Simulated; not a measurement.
# Sr2GaTaO6, r2SCAN: a self-consistent calculation at fixed positions

Program: an electronic-structure code (development build), plane waves with its own PAW datasets. The cell is a slab in vacuum. It was generated, and needn't be a real material.

## Input

Lengths are in Å, energies in eV and positions fractional. Keys for the starting density, mixing and convergence are left out.

```yaml
crystal:
  lattice:
    - [5.68246, 0.0, 0.0]
    - [2.842209, 4.917327, 0.0]
    - [0.0, 0.0, 20.4580789]
  atoms:
    - { symbol: Sr, position: [0.564249, 0.510114, 0.53031609] }
    - { symbol: Sr, position: [0.238659, 0.184838, 0.41643323] }
    - { symbol: Ga, position: [0.857765, 0.880216, 0.47020676] }
    - { symbol: Ta, position: [0.234675, 0.226002, 0.58451622] }
    - { symbol: O, position: [0.562563, 0.996835, 0.51970662] }
    - { symbol: O, position: [0.213666, 0.682793, 0.41548378] }
    - { symbol: O, position: [0.06266, 0.996609, 0.52770954] }
    - { symbol: O, position: [0.721255, 0.223125, 0.41590268] }
    - { symbol: O, position: [0.674582, 0.726114, 0.41836986] }
    - { symbol: O, position: [0.005357, 0.539238, 0.52318484] }
kpoints:
  mp_grid: { grid: [4, 4, 1], shift: [0.0, 0.0, 0.0] }
magnetization:
  spin_polarized: false
scf:
  occupations: { method: fermi_dirac, width: 0.0312 }
  lower_state_search: "off"
hamiltonian:
  pseudopotentials: { kind: paw }
  xc: r2scan
efield:
  axis: 3
  dipole_correction: true
basis:
  ecutwfc: 500
```

## Result

- Free energy: -24252.5481 eV per cell, -2425.2548 eV per atom (its zero depends on the PAW datasets)
- Energy extrapolated to zero smearing: -24252.5354 eV per cell
- Valence electrons: 82
- k-points at the start of the run: 10
- Spin: not polarised

Electrons near each atom are the smooth valence density's integral over a sphere (radii in Å: Sr 1.40, Ga 1.40, Ta 1.40, O 0.95). The spheres may overlap, only waves up to 11 Å⁻¹ are summed, and the values aren't ionic charges.

| Atom | Electrons |
|---|---|
| Sr 1 | 8.00 |
| Sr 2 | 7.96 |
| Ga 3 | 13.10 |
| Ta 4 | 10.86 |
| O 5 | 5.72 |
| O 6 | 5.42 |
| O 7 | 5.58 |
| O 8 | 5.46 |
| O 9 | 5.48 |
| O 10 | 5.65 |

Long-wave Fourier components of the smooth valence density, as its integral over the cell times exp(-iG·r), in electrons:

| h k l | d, Å | Re | Im |
|---|---|---|---|
| 0 0 1 | 20.458 | -74.9 | -5.42 |
| 0 0 2 | 10.229 | 56.1 | 9.02 |
| 0 0 3 | 6.819 | -32.1 | -9.31 |
| 0 0 4 | 5.114 | 10.0 | 5.79 |
| 1 1 0 | 4.921 | -9.91 | 5.83 |
| 1 0 0 | 4.920 | 5.03 | -0.35 |
| 0 1 0 | 4.917 | 8.66 | -1.30 |
| 1 1 1 | 4.784 | 11.6 | -9.52 |
| 1 1 -1 | 4.784 | 5.56 | -2.65 |
| 1 0 1 | 4.783 | 0.00 | -1.15 |
| 1 0 -1 | 4.783 | -10.1 | -1.09 |
| 0 1 1 | 4.781 | -3.07 | -1.55 |
| 0 1 -1 | 4.781 | -13.5 | 1.30 |
| 1 1 2 | 4.434 | -10.8 | 12.2 |

This state isn't known to be the ground state.
